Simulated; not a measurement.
# Ba2Zn2C2F2, r2SCAN: a self-consistent calculation at fixed positions

Program: an electronic-structure code (development build), plane waves with its own PAW datasets. The cell is a known structure type with other elements put in, then strained and with its atoms displaced. It was generated, and needn't be a real material.

## Input

Lengths are in Å, energies in eV and positions fractional. Keys for the starting density, mixing and convergence are left out.

```yaml
crystal:
  lattice:
    - [3.981333, -0.008473, 0.024903]
    - [-0.008473, 4.128669, 0.065523]
    - [0.056665, 0.149092, 9.098535]
  atoms:
    - { symbol: Ba, position: [0.253025, 0.248781, 0.331213] }
    - { symbol: Ba, position: [0.744684, 0.749004, 0.668001] }
    - { symbol: Zn, position: [0.241265, 0.75697, 0.999037] }
    - { symbol: Zn, position: [0.745235, 0.24985, 0.996882] }
    - { symbol: C, position: [0.759125, 0.741655, 0.150357] }
    - { symbol: C, position: [0.24741, 0.268439, 0.852898] }
    - { symbol: F, position: [0.26297, 0.762827, 0.506361] }
    - { symbol: F, position: [0.738238, 0.256012, 0.497809] }
kpoints:
  mp_grid: { grid: [5, 4, 2], shift: [0.0, 0.0, 0.5] }
magnetization:
  spin_polarized: false
scf:
  occupations: { method: methfessel_paxton, width: 0.0178 }
  lower_state_search: "off"
hamiltonian:
  pseudopotentials: { kind: paw }
  xc: r2scan
basis:
  ecutwfc: 500
```

## Result

- Free energy: -20704.6854 eV per cell, -2588.0857 eV per atom (its zero depends on the PAW datasets)
- Energy extrapolated to zero smearing: -20704.6855 eV per cell
- Valence electrons: 66
- k-points at the start of the run: 20
- Spin: not polarised

Electrons near each atom are the smooth valence density's integral over a sphere (radii in Å: Ba 1.40, Zn 1.40, C 1.06, F 0.96). The spheres may overlap, only waves up to 11 Å⁻¹ are summed, and the values aren't ionic charges.

| Atom | Electrons |
|---|---|
| Ba 1 | 7.41 |
| Ba 2 | 7.42 |
| Zn 3 | 11.09 |
| Zn 4 | 11.09 |
| C 5 | 3.26 |
| C 6 | 3.29 |
| F 7 | 6.78 |
| F 8 | 6.78 |

Long-wave Fourier components of the smooth valence density, as its integral over the cell times exp(-iG·r), in electrons:

| h k l | d, Å | Re | Im |
|---|---|---|---|
| 0 0 1 | 9.095 | 5.25 | 0.41 |
| 0 0 2 | 4.547 | 24.6 | 0.19 |
| 0 1 0 | 4.127 | 0.17 | -0.02 |
| 1 0 0 | 3.981 | -0.78 | 0.01 |
| 0 1 1 | 3.805 | -4.16 | -0.24 |
| 0 1 -1 | 3.713 | 3.72 | 0.12 |
| 1 0 1 | 3.664 | -1.97 | -0.23 |
| 1 0 -1 | 3.630 | 4.73 | 0.09 |
| 0 1 2 | 3.106 | 12.5 | -0.25 |
| 0 0 3 | 3.031 | 8.23 | 1.28 |
| 1 0 2 | 3.014 | 8.96 | -0.08 |
| 0 1 -2 | 3.008 | -10.5 | 0.05 |
| 1 0 -2 | 2.977 | -9.97 | 0.00 |
| 1 -1 0 | 2.872 | -16.6 | -1.60 |

This state isn't known to be the ground state.
